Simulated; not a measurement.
# Ag, a composed functional: a self-consistent calculation at fixed positions

Program: an electronic-structure code (development build), plane waves with its own PAW datasets. The cell matches entry 9013048 of the Crystallography Open Database, at 1.047 times its volume per atom.

## Input

Lengths are in Å, energies in eV and positions fractional. Keys for the starting density, mixing and convergence are left out.

```yaml
crystal:
  lattice:
    - [0.0, 2.09469498, 2.09469498]
    - [2.09469498, 0.0, 2.09469498]
    - [2.09469498, 2.09469498, 0.0]
  atoms:
    - { symbol: Ag, position: [0.0, 0.0, 0.0] }
kpoints:
  mp_grid: { grid: [7, 7, 7], shift: [0.0, 0.0, 0.0] }
magnetization:
  spin_polarized: false
scf:
  occupations: { method: fermi_dirac }
  lower_state_search: "off"
hamiltonian:
  pseudopotentials: { kind: paw }
  xc:
    exchange: { pbe: { weight: 1.0, kappa: 1.227, mu: 0.1535 } }
    correlation: pbesol
basis:
  ecutwfc: 420
```

## Result

- Free energy: -7549.8778 eV per cell, -7549.8778 eV per atom (its zero depends on the PAW datasets)
- Energy extrapolated to zero smearing: -7549.8760 eV per cell
- Valence electrons: 19
- k-points at the start of the run: 20
- Spin: not polarised

Electrons near each atom are the smooth valence density's integral over a sphere (radii in Å: Ag 1.40). The spheres may overlap, only waves up to 11 Å⁻¹ are summed, and the values aren't ionic charges.

| Atom | Electrons |
|---|---|
| Ag 1 | 18.02 |

Long-wave Fourier components of the smooth valence density, as its integral over the cell times exp(-iG·r), in electrons:

| h k l | d, Å | Re | Im |
|---|---|---|---|
| 0 0 1 | 2.419 | 10.5 | 0.00 |
| 0 1 0 | 2.419 | 10.5 | 0.00 |
| 1 0 0 | 2.419 | 10.5 | 0.00 |
| 1 1 1 | 2.419 | 10.5 | 0.00 |
| 0 1 1 | 2.095 | 8.89 | 0.00 |
| 1 0 1 | 2.095 | 8.89 | 0.00 |
| 1 1 0 | 2.095 | 8.89 | 0.00 |
| 0 1 -1 | 1.481 | 4.91 | 0.00 |
| 1 0 -1 | 1.481 | 4.91 | 0.00 |
| 1 1 2 | 1.481 | 4.91 | 0.00 |
| 1 2 1 | 1.481 | 4.91 | 0.00 |
| 1 -1 0 | 1.481 | 4.91 | 0.00 |
| 2 1 1 | 1.481 | 4.91 | 0.00 |
| 0 1 2 | 1.263 | 3.19 | 0.00 |

This state isn't known to be the ground state.
